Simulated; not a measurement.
# O6CdV2, PBE: a self-consistent calculation at fixed positions

Program: an electronic-structure code (development build), plane waves with its own PAW datasets. The cell is a crystal's, with a point defect. It was generated, and needn't be a real material.

## Input

Lengths are in Å, energies in eV and positions fractional. Keys for the starting density, mixing and convergence are left out.

```yaml
crystal:
  lattice:
    - [-0.010735, 3.618231, 0.003916]
    - [4.733944, -1.823194, 0.003088]
    - [2.635195, -0.014969, -6.532427]
  atoms:
    - { symbol: O, position: [0.296907, 0.602674, 0.562371] }
    - { symbol: O, position: [0.694055, 0.378142, 0.44057] }
    - { symbol: Cd, position: [0.011165, 0.996594, 0.005917] }
    - { symbol: V, position: [0.179417, 0.367141, 0.3674] }
    - { symbol: V, position: [0.811208, 0.623071, 0.641023] }
    - { symbol: O, position: [0.332886, 0.663823, 0.119171] }
    - { symbol: O, position: [0.671848, 0.337697, 0.871961] }
    - { symbol: O, position: [0.021179, 0.056065, 0.300269] }
    - { symbol: O, position: [0.97125, 0.93736, 0.701496] }
kpoints:
  mp_grid: { grid: [5, 4, 3], shift: [0.0, 0.5, 0.0] }
magnetization:
  spin_polarized: true
scf:
  occupations: { method: cold, width: 0.0103 }
hamiltonian:
  pseudopotentials: { kind: paw }
  xc: pbe
total_charge: -1
basis:
  ecutwfc: 420
```

## Result

- Free energy: -17478.3974 eV per cell, -1942.0442 eV per atom (its zero depends on the PAW datasets)
- Energy extrapolated to zero smearing: -17478.3974 eV per cell
- Valence electrons: 83
- k-points at the start of the run: 30
- Spin: collinear
- Total spin moment of the cell: about 1.0 μB

Electrons near each atom are the smooth valence density's integral over a sphere (radii in Å: O 0.95, Cd 1.40, V 1.40). The spheres may overlap, only waves up to 11 Å⁻¹ are summed, and the values aren't ionic charges. The spin moments are the program's own, from other spheres that don't overlap.

| Atom | Electrons | Spin moment, μB |
|---|---|---|
| O 1 | 5.78 | -0.01 |
| O 2 | 5.77 | -0.02 |
| Cd 3 | 18.71 | 0.01 |
| V 4 | 13.94 | 0.40 |
| V 5 | 14.21 | 0.32 |
| O 6 | 5.67 | 0.00 |
| O 7 | 5.73 | -0.01 |
| O 8 | 5.73 | -0.01 |
| O 9 | 5.73 | -0.01 |

Long-wave Fourier components of the smooth valence density, as its integral over the cell times exp(-iG·r), in electrons:

| h k l | d, Å | Re | Im |
|---|---|---|---|
| 0 0 1 | 6.535 | -2.85 | 0.04 |
| 0 1 1 | 4.502 | 15.0 | -0.02 |
| 0 1 0 | 4.387 | -1.49 | -0.31 |
| 1 -1 0 | 3.350 | 21.9 | -1.12 |
| 1 0 0 | 3.339 | 23.1 | -0.60 |
| 0 1 2 | 3.269 | 30.2 | -0.73 |
| 0 0 2 | 3.268 | 10.8 | -0.95 |
| 1 -1 -1 | 3.174 | -9.38 | -1.00 |
| 1 0 1 | 3.158 | -9.44 | -1.62 |
| 0 1 -1 | 3.140 | 31.0 | 2.72 |
| 1 -1 1 | 2.821 | 21.4 | -1.80 |
| 1 0 -1 | 2.818 | 20.2 | -0.21 |
| 1 -1 -2 | 2.529 | 4.77 | 0.92 |
| 1 0 2 | 2.518 | 4.29 | -2.42 |

This state isn't known to be the ground state.
